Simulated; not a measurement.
# Tl2Ga2S4, PBE: a self-consistent calculation at fixed positions

Program: an electronic-structure code (development build), plane waves with its own PAW datasets. The cell is a known structure type with other elements put in, then strained and with its atoms displaced. It was generated, and needn't be a real material.

## Input

Lengths are in Å, energies in eV and positions fractional. Keys for the starting density, mixing and convergence are left out.

```yaml
crystal:
  lattice:
    - [0.051017, 0.03363, 6.22997]
    - [4.032197, -3.964901, 3.125895]
    - [3.867921, 3.851642, -3.061871]
  atoms:
    - { symbol: Tl, position: [0.239666, 0.998567, 0.977244] }
    - { symbol: Tl, position: [0.734325, 0.012555, 0.049309] }
    - { symbol: Ga, position: [0.747522, 0.480507, 0.488117] }
    - { symbol: Ga, position: [0.216793, 0.52523, 0.506597] }
    - { symbol: S, position: [0.725901, 0.467817, 0.857402] }
    - { symbol: S, position: [0.180955, 0.140957, 0.477173] }
    - { symbol: S, position: [0.308692, 0.512115, 0.197309] }
    - { symbol: S, position: [0.806625, 0.869694, 0.43204] }
kpoints:
  mp_grid: { grid: [4, 3, 4], shift: [0.5, 0.0, 0.5] }
magnetization:
  spin_polarized: false
scf:
  occupations: { method: fermi_dirac, width: 0.0694 }
  lower_state_search: "off"
hamiltonian:
  pseudopotentials: { kind: paw }
  xc: pbe
basis:
  ecutwfc: 420
```

## Result

- Free energy: -34065.0844 eV per cell, -4258.1356 eV per atom (its zero depends on the PAW datasets)
- Energy extrapolated to zero smearing: -34065.0843 eV per cell
- Valence electrons: 76
- k-points at the start of the run: 24
- Spin: not polarised

Electrons near each atom are the smooth valence density's integral over a sphere (radii in Å: Tl 1.40, Ga 1.40, S 1.32). The spheres may overlap, only waves up to 11 Å⁻¹ are summed, and the values aren't ionic charges.

| Atom | Electrons |
|---|---|
| Tl 1 | 11.19 |
| Tl 2 | 11.28 |
| Ga 3 | 11.84 |
| Ga 4 | 11.98 |
| S 5 | 5.16 |
| S 6 | 5.16 |
| S 7 | 5.31 |
| S 8 | 5.27 |

Long-wave Fourier components of the smooth valence density, as the integral over the cell of the density times exp(-iG·r), in electrons:

| h k l | d, Å | Re | Im |
|---|---|---|---|
| 0 1 0 | 5.649 | -4.57 | -1.16 |
| 0 0 1 | 5.488 | -6.74 | -5.41 |
| 1 1 0 | 4.931 | 1.02 | -0.06 |
| 1 0 0 | 4.905 | 2.88 | 0.65 |
| 1 1 -1 | 4.853 | -6.37 | -1.96 |
| 1 0 -1 | 4.852 | -5.97 | 0.48 |
| 0 1 1 | 3.948 | 30.2 | -2.64 |
| 0 1 -1 | 3.924 | 27.6 | 0.79 |
| 2 1 -1 | 3.115 | -21.0 | -7.60 |
| 1 2 0 | 3.110 | -10.6 | -0.16 |
| 1 -1 0 | 3.091 | 0.85 | -0.34 |
| 1 2 -1 | 3.084 | 7.81 | -1.18 |
| 1 -1 -1 | 3.083 | -8.51 | 0.99 |
| 1 1 1 | 3.068 | 9.92 | -0.66 |

This state isn't known to be the ground state.
